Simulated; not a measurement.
# S2MoCo2, a composed functional: a self-consistent calculation at fixed positions

Program: an electronic-structure code (development build), plane waves with its own PAW datasets. The cell is a known structure type with other elements put in, at an estimated volume. It was generated, and needn't be a real material.

## Input

Lengths are in Å, energies in eV and positions fractional. Keys for the starting density, mixing and convergence are left out.

```yaml
crystal:
  lattice:
    - [0.0, 3.576417, 0.0]
    - [3.576417, 0.0, 0.0]
    - [1.788208, 1.788208, -6.193004]
  atoms:
    - { symbol: S, position: [0.3474, 0.3474, 0.3052] }
    - { symbol: S, position: [0.6526, 0.6526, 0.6948] }
    - { symbol: Mo, position: [0.0, 0.0, 0.0] }
    - { symbol: Co, position: [0.75, 0.25, 0.5] }
    - { symbol: Co, position: [0.25, 0.75, 0.5] }
kpoints:
  mp_grid: { grid: [5, 5, 3], shift: [0.5, 0.5, 0.5] }
magnetization:
  spin_polarized: false
scf:
  occupations: { method: fermi_dirac }
  lower_state_search: "off"
hamiltonian:
  pseudopotentials: { kind: paw }
  xc: { exchange: r2scan, correlation: pbesol }
basis:
  ecutwfc: 500
```

## Result

- Free energy: -17060.1634 eV per cell, -3412.0327 eV per atom (its zero depends on the PAW datasets)
- Energy extrapolated to zero smearing: -17060.0500 eV per cell
- Valence electrons: 60
- k-points at the start of the run: 24
- Spin: not polarised

Electrons near each atom are the smooth valence density's integral over a sphere (radii in Å: S 1.32, Mo 1.40, Co 1.39). The spheres may overlap, only waves up to 11 Å⁻¹ are summed, and the values aren't ionic charges.

| Atom | Electrons |
|---|---|
| S 1 | 5.81 |
| S 2 | 5.81 |
| Mo 3 | 12.08 |
| Co 4 | 17.57 |
| Co 5 | 17.57 |

Long-wave Fourier components of the smooth valence density, as its integral over the cell times exp(-iG·r), in electrons:

| h k l | d, Å | Re | Im |
|---|---|---|---|
| 0 0 1 | 6.193 | -22.8 | 0.00 |
| 0 1 0 | 3.436 | 4.99 | 0.00 |
| 0 1 1 | 3.436 | 4.99 | 0.00 |
| 1 0 0 | 3.436 | 4.99 | 0.00 |
| 1 0 1 | 3.436 | 4.99 | 0.00 |
| 0 0 2 | 3.096 | 29.5 | 0.00 |
| 0 1 2 | 2.703 | 10.9 | 0.00 |
| 0 1 -1 | 2.703 | 10.9 | 0.00 |
| 1 0 2 | 2.703 | 10.9 | 0.00 |
| 1 0 -1 | 2.703 | 10.9 | 0.00 |
| 1 1 1 | 2.529 | -13.1 | 0.00 |
| 1 -1 0 | 2.529 | -13.1 | 0.00 |
| 1 1 0 | 2.341 | 26.5 | 0.00 |
| 1 1 2 | 2.341 | 26.5 | 0.00 |

This state isn't known to be the ground state.
